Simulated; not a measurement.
# BrO2H2, revPBE0: a self-consistent calculation at fixed positions

Program: an electronic-structure code (development build), plane waves with its own PAW datasets. The system is an isolated atom, molecule or cluster in a periodic box.

## Input

Lengths are in Å, energies in eV and positions fractional. Keys for the starting density, mixing and convergence are left out.

```yaml
crystal:
  lattice:
    - [12.03606, 0.0, 0.0]
    - [0.0, 11.89963, 0.0]
    - [0.0, 0.0, 10.568298]
  atoms:
    - { symbol: Br, position: [0.474670066, 0.536153926, 0.526677846] }
    - { symbol: O, position: [0.364585395, 0.443775704, 0.584779693] }
    - { symbol: H, position: [0.368333154, 0.368765395, 0.556435493] }
    - { symbol: O, position: [0.587809522, 0.631234605, 0.470866285] }
    - { symbol: H, position: [0.635414605, 0.591239511, 0.415220307] }
kpoints:
  mp_grid: { grid: [1, 1, 1], shift: [0, 0, 0] }
magnetization:
  spin_polarized: false
scf:
  occupations: { method: fermi_dirac, width: 0.0421 }
hamiltonian:
  pseudopotentials: { kind: paw }
  xc: revpbe0
total_charge: -1
basis:
  ecutwfc: 420
```

## Result

- Free energy: -3956.4838 eV per cell, -791.2968 eV per atom (its zero depends on the PAW datasets)
- Valence electrons: 22
- k-points at the start of the run: 1
- Spin: not polarised

Electrons near each atom are the smooth valence density's integral over a sphere (radii in Å: Br 1.40, O 0.95, H 0.66). The spheres may overlap, only waves up to 11 Å⁻¹ are summed, and the values aren't ionic charges.

| Atom | Electrons |
|---|---|
| Br 1 | 6.74 |
| O 2 | 5.94 |
| H 3 | 1.14 |
| O 4 | 5.91 |
| H 5 | 1.12 |

Long-wave Fourier components of the smooth valence density, as its integral over the cell times exp(-iG·r), in electrons:

| h k l | d, Å | Re | Im |
|---|---|---|---|
| 1 0 0 | 12.036 | -17.4 | -2.51 |
| 0 1 0 | 11.900 | -18.1 | 3.89 |
| 0 0 1 | 10.568 | -19.7 | 3.07 |
| 1 1 0 | 8.462 | 9.76 | -0.71 |
| 1 -1 0 | 8.462 | 18.9 | 6.91 |
| 1 0 1 | 7.941 | 19.2 | -0.26 |
| 1 0 -1 | 7.941 | 12.1 | 3.82 |
| 0 1 1 | 7.902 | 18.2 | -6.98 |
| 0 1 -1 | 7.902 | 14.0 | -0.80 |
| 1 1 1 | 6.606 | -13.2 | 3.07 |
| 1 1 -1 | 6.606 | -4.25 | -0.44 |
| 1 -1 1 | 6.606 | -18.5 | -3.67 |
| 1 -1 -1 | 6.606 | -15.3 | -8.57 |
| 2 0 0 | 6.018 | 7.02 | 2.25 |

This state isn't known to be the ground state.
